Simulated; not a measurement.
# Ag2Se2K2, BLYP: a self-consistent calculation at fixed positions

Program: an electronic-structure code (development build), plane waves with its own PAW datasets. The cell is strained, with displaced atoms. It was generated, and needn't be a real material.

## Input

Lengths are in Å, energies in eV and positions fractional. Keys for the starting density, mixing and convergence are left out.

```yaml
crystal:
  lattice:
    - [4.333079, 0.033257, 0.037266]
    - [0.033257, 4.41247, -0.027513]
    - [0.062577, -0.0462, 7.298474]
  atoms:
    - { symbol: Ag, position: [0.003581, 0.981888, 0.003562] }
    - { symbol: Ag, position: [0.532641, 0.486981, 0.987837] }
    - { symbol: Se, position: [0.028436, 0.500972, 0.211026] }
    - { symbol: Se, position: [0.509503, 0.012736, 0.780678] }
    - { symbol: K, position: [0.975425, 0.486761, 0.661208] }
    - { symbol: K, position: [0.513391, 0.003695, 0.344753] }
kpoints:
  mp_grid: { grid: [4, 4, 3], shift: [0.5, 0.0, 0.0] }
magnetization:
  spin_polarized: false
scf:
  occupations: { method: fermi_dirac }
  lower_state_search: "off"
hamiltonian:
  pseudopotentials: { kind: paw }
  xc: blyp
basis:
  ecutwfc: 420
```

## Result

- Free energy: -29262.1808 eV per cell, -4877.0301 eV per atom (its zero depends on the PAW datasets)
- Energy extrapolated to zero smearing: -29262.1806 eV per cell
- Valence electrons: 88
- k-points at the start of the run: 24
- Spin: not polarised

Electrons near each atom are the smooth valence density's integral over a sphere (radii in Å: Ag 1.40, Se 1.40, K 1.40). The spheres may overlap, only waves up to 11 Å⁻¹ are summed, and the values aren't ionic charges.

| Atom | Electrons |
|---|---|
| Ag 1 | 18.13 |
| Ag 2 | 18.14 |
| Se 3 | 15.14 |
| Se 4 | 15.16 |
| K 5 | 7.92 |
| K 6 | 7.92 |

Long-wave Fourier components of the smooth valence density, as the integral over the cell of the density times exp(-iG·r), in electrons:

| h k l | d, Å | Re | Im |
|---|---|---|---|
| 0 0 1 | 7.297 | 33.0 | 1.28 |
| 0 1 0 | 4.412 | -0.07 | -1.18 |
| 1 0 0 | 4.332 | 0.08 | 2.80 |
| 0 1 -1 | 3.797 | -2.35 | -12.2 |
| 0 1 1 | 3.754 | 0.64 | 13.4 |
| 1 0 1 | 3.754 | -2.33 | -14.0 |
| 1 0 -1 | 3.697 | 4.58 | 16.9 |
| 0 0 2 | 3.649 | 1.22 | 0.55 |
| 1 1 0 | 3.115 | -6.58 | 2.56 |
| 1 -1 0 | 3.068 | -7.26 | -3.77 |
| 1 1 1 | 2.869 | 27.1 | 1.12 |
| 1 1 -1 | 2.861 | 23.1 | 0.21 |
| 1 -1 1 | 2.849 | 27.2 | -4.43 |
| 0 1 -2 | 2.829 | -0.29 | -13.8 |

This state isn't known to be the ground state.
